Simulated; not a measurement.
# AlTiCu2, PBE: a self-consistent calculation at fixed positions

Program: an electronic-structure code (development build), plane waves with its own PAW datasets. The cell matches entry 1541231 of the Crystallography Open Database, at 0.978 times its volume per atom.

## Input

Lengths are in Å, energies in eV and positions fractional. Keys for the starting density, mixing and convergence are left out.

```yaml
crystal:
  lattice:
    - [0.0, 2.989484, 2.989484]
    - [2.989484, 0.0, 2.989484]
    - [2.989484, 2.989484, 0.0]
  atoms:
    - { symbol: Al, position: [0.0, 0.0, 0.0] }
    - { symbol: Ti, position: [0.5, 0.5, 0.5] }
    - { symbol: Cu, position: [0.25, 0.25, 0.25] }
    - { symbol: Cu, position: [0.75, 0.75, 0.75] }
kpoints:
  mp_grid: { grid: [5, 5, 5], shift: [0.0, 0.0, 0.0] }
magnetization:
  spin_polarized: false
scf:
  occupations: { method: fermi_dirac }
  lower_state_search: "off"
hamiltonian:
  pseudopotentials: { kind: paw }
  xc: pbe
basis:
  ecutwfc: 420
```

## Result

- Free energy: -16288.7696 eV per cell, -4072.1924 eV per atom (its zero depends on the PAW datasets)
- Energy extrapolated to zero smearing: -16288.7445 eV per cell
- Valence electrons: 53
- k-points at the start of the run: 10
- Spin: not polarised

Electrons near each atom are the smooth valence density's integral over a sphere (radii in Å: Al 1.40, Ti 1.40, Cu 1.40). The spheres may overlap, only waves up to 11 Å⁻¹ are summed, and the values aren't ionic charges.

| Atom | Electrons |
|---|---|
| Al 1 | 2.46 |
| Ti 2 | 11.12 |
| Cu 3 | 18.91 |
| Cu 4 | 18.91 |

Long-wave Fourier components of the smooth valence density, as its integral over the cell times exp(-iG·r), in electrons:

| h k l | d, Å | Re | Im |
|---|---|---|---|
| 0 0 1 | 3.452 | -7.21 | 0.00 |
| 0 1 0 | 3.452 | -7.21 | 0.00 |
| 1 0 0 | 3.452 | -7.21 | 0.00 |
| 1 1 1 | 3.452 | -7.21 | 0.00 |
| 0 1 1 | 2.990 | -21.3 | 0.00 |
| 1 0 1 | 2.990 | -21.3 | 0.00 |
| 1 1 0 | 2.990 | -21.3 | 0.00 |
| 0 1 -1 | 2.114 | 28.6 | 0.00 |
| 1 0 -1 | 2.114 | 28.6 | 0.00 |
| 1 1 2 | 2.114 | 28.6 | 0.00 |
| 1 2 1 | 2.114 | 28.6 | 0.00 |
| 1 -1 0 | 2.114 | 28.6 | 0.00 |
| 2 1 1 | 2.114 | 28.6 | 0.00 |
| 0 1 2 | 1.803 | -4.35 | 0.00 |

This state isn't known to be the ground state.
